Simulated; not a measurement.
# VF2, ωPBEh: a self-consistent calculation at fixed positions

Program: an electronic-structure code (development build), plane waves with its own PAW datasets. The cell is a known structure type with other elements put in, at an estimated volume. It was generated, and needn't be a real material.

## Input

Lengths are in Å, energies in eV and positions fractional. Keys for the starting density, mixing and convergence are left out.

```yaml
crystal:
  lattice:
    - [0.0, 2.533213, 2.533213]
    - [2.533213, 0.0, 2.533213]
    - [2.533213, 2.533213, 0.0]
  atoms:
    - { symbol: V, position: [0.0, 0.0, 0.0], spin: 2.0 }
    - { symbol: F, position: [0.25, 0.25, 0.25] }
    - { symbol: F, position: [0.75, 0.75, 0.75] }
kpoints:
  mp_grid: { grid: [6, 6, 6], shift: [0, 0, 0] }
magnetization:
  spin_polarized: true
scf:
  occupations: { method: fermi_dirac }
hamiltonian:
  pseudopotentials: { kind: paw }
  xc: wpbeh
basis:
  ecutwfc: 420
```

## Result

- Free energy: -4531.7012 eV per cell, -1510.5671 eV per atom (its zero depends on the PAW datasets)
- Energy extrapolated to zero smearing: -4531.7012 eV per cell
- Valence electrons: 27
- k-points at the start of the run: 16
- Spin: collinear
- Total spin moment of the cell: about 3.0 μB

Electrons near each atom are the smooth valence density's integral over a sphere (radii in Å: V 1.40, F 0.96). The spheres may overlap, only waves up to 11 Å⁻¹ are summed, and the values aren't ionic charges. The spin moments are the program's own, from other spheres that don't overlap.

| Atom | Electrons | Spin moment, μB |
|---|---|---|
| V 1 | 11.98 | 2.40 |
| F 2 | 6.80 | 0.05 |
| F 3 | 6.80 | 0.05 |

Long-wave Fourier components of the smooth valence density, as its integral over the cell times exp(-iG·r), in electrons:

| h k l | d, Å | Re | Im |
|---|---|---|---|
| 0 0 1 | 2.925 | 8.25 | 0.00 |
| 0 1 0 | 2.925 | 8.22 | 0.00 |
| 1 0 0 | 2.925 | 8.25 | 0.00 |
| 1 1 1 | 2.925 | 8.25 | 0.00 |
| 0 1 1 | 2.533 | -2.55 | 0.00 |
| 1 0 1 | 2.533 | -2.55 | 0.00 |
| 1 1 0 | 2.533 | -2.55 | 0.00 |
| 0 1 -1 | 1.791 | 12.1 | 0.00 |
| 1 0 -1 | 1.791 | 12.2 | 0.00 |
| 1 1 2 | 1.791 | 12.2 | 0.00 |
| 1 2 1 | 1.791 | 12.1 | 0.00 |
| 1 -1 0 | 1.791 | 12.1 | 0.00 |
| 2 1 1 | 1.791 | 12.2 | 0.00 |
| 0 1 2 | 1.528 | 4.08 | 0.00 |

This state isn't known to be the ground state. A hybrid can settle in a wrong state on a partly filled d or f shell, so these values are doubtful.
